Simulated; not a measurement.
# I2O8Rb2, PBEsol: a self-consistent calculation at fixed positions

Program: an electronic-structure code (development build), plane waves with its own PAW datasets. The cell is a known structure type with other elements put in, at an estimated volume, with no exact symmetry. It was generated, and needn't be a real material.

## Input

Lengths are in Å, energies in eV and positions fractional. Keys for the starting density, mixing and convergence are left out.

```yaml
crystal:
  lattice:
    - [0.07970342, 6.17176705, -0.0146139]
    - [5.86189882, 0.07970342, -0.12530404]
    - [3.10882906, 3.14183279, -6.86798257]
  atoms:
    - { symbol: I, position: [0.882047, 0.615767, 0.751034] }
    - { symbol: I, position: [0.135156, 0.377243, 0.251212] }
    - { symbol: O, position: [0.253221, 0.189326, 0.401092] }
    - { symbol: O, position: [0.675154, 0.325175, 0.899] }
    - { symbol: O, position: [0.837221, 0.428376, 0.395985] }
    - { symbol: O, position: [0.930129, 0.768454, 0.905333] }
    - { symbol: O, position: [0.735056, 0.82554, 0.594732] }
    - { symbol: O, position: [0.311198, 0.666893, 0.095759] }
    - { symbol: O, position: [0.170945, 0.583242, 0.59674] }
    - { symbol: O, position: [0.08426, 0.237887, 0.095867] }
    - { symbol: Rb, position: [0.374309, 0.111967, 0.756787] }
    - { symbol: Rb, position: [0.632142, 0.886556, 0.251619] }
kpoints:
  mp_grid: { grid: [3, 4, 3], shift: [0.0, 0.0, 0.0] }
magnetization:
  spin_polarized: false
scf:
  occupations: { method: methfessel_paxton, width: 0.0175 }
  lower_state_search: "off"
hamiltonian:
  pseudopotentials: { kind: paw }
  xc: pbesol
basis:
  ecutwfc: 420
```

## Result

- Free energy: -25772.4852 eV per cell, -2147.7071 eV per atom (its zero depends on the PAW datasets)
- Energy extrapolated to zero smearing: -25772.4852 eV per cell
- Valence electrons: 100
- k-points at the start of the run: 19
- Spin: not polarised

Electrons near each atom are the smooth valence density's integral over a sphere (radii in Å: I 1.40, O 0.95, Rb 1.40). The spheres may overlap, only waves up to 11 Å⁻¹ are summed, and the values aren't ionic charges.

| Atom | Electrons |
|---|---|
| I 1 | 16.16 |
| I 2 | 16.90 |
| O 3 | 5.81 |
| O 4 | 5.65 |
| O 5 | 5.61 |
| O 6 | 5.53 |
| O 7 | 5.57 |
| O 8 | 5.76 |
| O 9 | 5.66 |
| O 10 | 5.58 |
| Rb 11 | 7.45 |
| Rb 12 | 7.45 |

Long-wave Fourier components of the smooth valence density, as the integral over the cell of the density times exp(-iG·r), in electrons:

| h k l | d, Å | Re | Im |
|---|---|---|---|
| 0 0 1 | 6.793 | 0.39 | -0.23 |
| 1 0 1 | 5.626 | -19.0 | -0.50 |
| 1 0 0 | 5.610 | 20.1 | -1.62 |
| 0 1 1 | 5.461 | -18.4 | 0.00 |
| 0 1 0 | 5.299 | -19.1 | -0.38 |
| 1 1 1 | 4.305 | 2.26 | 1.54 |
| 1 -1 0 | 4.193 | -1.45 | 0.49 |
| 1 1 2 | 3.692 | 36.4 | -0.81 |
| 1 0 2 | 3.658 | -16.8 | 0.27 |
| 0 1 2 | 3.657 | 18.2 | 0.92 |
| 1 0 -1 | 3.644 | 17.1 | -0.57 |
| 1 -1 -1 | 3.612 | -36.7 | 1.10 |
| 1 1 0 | 3.583 | -35.6 | 1.85 |
| 1 -1 1 | 3.526 | 34.4 | -3.32 |

This state isn't known to be the ground state.
